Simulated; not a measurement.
# La2Ge4Si2Li, PBE: a self-consistent calculation at fixed positions

Program: an electronic-structure code (development build), plane waves with its own PAW datasets. The cell is disordered. It was generated, and needn't be a real material.

## Input

Lengths are in Å, energies in eV and positions fractional. Keys for the starting density, mixing and convergence are left out.

```yaml
crystal:
  lattice:
    - [5.353766, -0.505931, -0.784161]
    - [0.907433, 5.799908, 0.235238]
    - [-0.883055, 0.050083, 6.2389]
  atoms:
    - { symbol: La, position: [0.025136, 0.720996, 0.940716] }
    - { symbol: La, position: [0.636463, 0.862596, 0.300455] }
    - { symbol: Ge, position: [0.904884, 0.279691, 0.64285] }
    - { symbol: Ge, position: [0.360645, 0.298715, 0.905501] }
    - { symbol: Ge, position: [0.524985, 0.542229, 0.646948] }
    - { symbol: Ge, position: [0.118134, 0.415981, 0.361478] }
    - { symbol: Si, position: [0.483934, 0.925641, 0.785687] }
    - { symbol: Si, position: [0.544431, 0.367208, 0.300706] }
    - { symbol: Li, position: [0.848481, 0.211458, 0.029316] }
kpoints:
  mp_grid: { grid: [4, 3, 3], shift: [0.5, 0.5, 0.5] }
magnetization:
  spin_polarized: false
scf:
  occupations: { method: fermi_dirac }
  lower_state_search: "off"
hamiltonian:
  pseudopotentials: { kind: paw }
  xc: pbe
basis:
  ecutwfc: 420
```

## Result

- Free energy: -31156.0504 eV per cell, -3461.7834 eV per atom (its zero depends on the PAW datasets)
- Energy extrapolated to zero smearing: -31155.9568 eV per cell
- Valence electrons: 89
- k-points at the start of the run: 18
- Spin: not polarised

Electrons near each atom are the smooth valence density's integral over a sphere (radii in Å: La 1.40, Ge 1.40, Si 1.40, Li 1.40). The spheres may overlap, only waves up to 11 Å⁻¹ are summed, and the values aren't ionic charges.

| Atom | Electrons |
|---|---|
| La 1 | 8.33 |
| La 2 | 8.28 |
| Ge 3 | 13.14 |
| Ge 4 | 13.15 |
| Ge 5 | 13.27 |
| Ge 6 | 13.03 |
| Si 7 | 3.30 |
| Si 8 | 3.57 |
| Li 9 | 2.97 |

Long-wave Fourier components of the smooth valence density, as its integral over the cell times exp(-iG·r), in electrons:

| h k l | d, Å | Re | Im |
|---|---|---|---|
| 0 0 1 | 6.041 | -5.71 | 12.0 |
| 0 1 0 | 5.861 | -23.8 | -16.3 |
| 1 0 0 | 5.204 | -2.16 | -1.80 |
| 1 0 -1 | 4.648 | -0.55 | -2.46 |
| 0 1 1 | 4.300 | 17.9 | -3.00 |
| 0 1 -1 | 4.119 | 2.96 | 8.49 |
| 1 1 0 | 4.022 | -6.48 | 2.08 |
| 1 -1 0 | 3.773 | 6.56 | 16.1 |
| 1 1 -1 | 3.686 | -11.6 | 0.81 |
| 1 -1 -1 | 3.599 | -3.47 | -26.3 |
| 1 0 1 | 3.484 | -4.92 | -13.6 |
| 1 1 1 | 3.088 | 3.03 | 32.9 |
| 0 0 2 | 3.020 | -3.19 | 5.51 |
| 1 0 -2 | 3.009 | -14.1 | -7.33 |

This state isn't known to be the ground state.
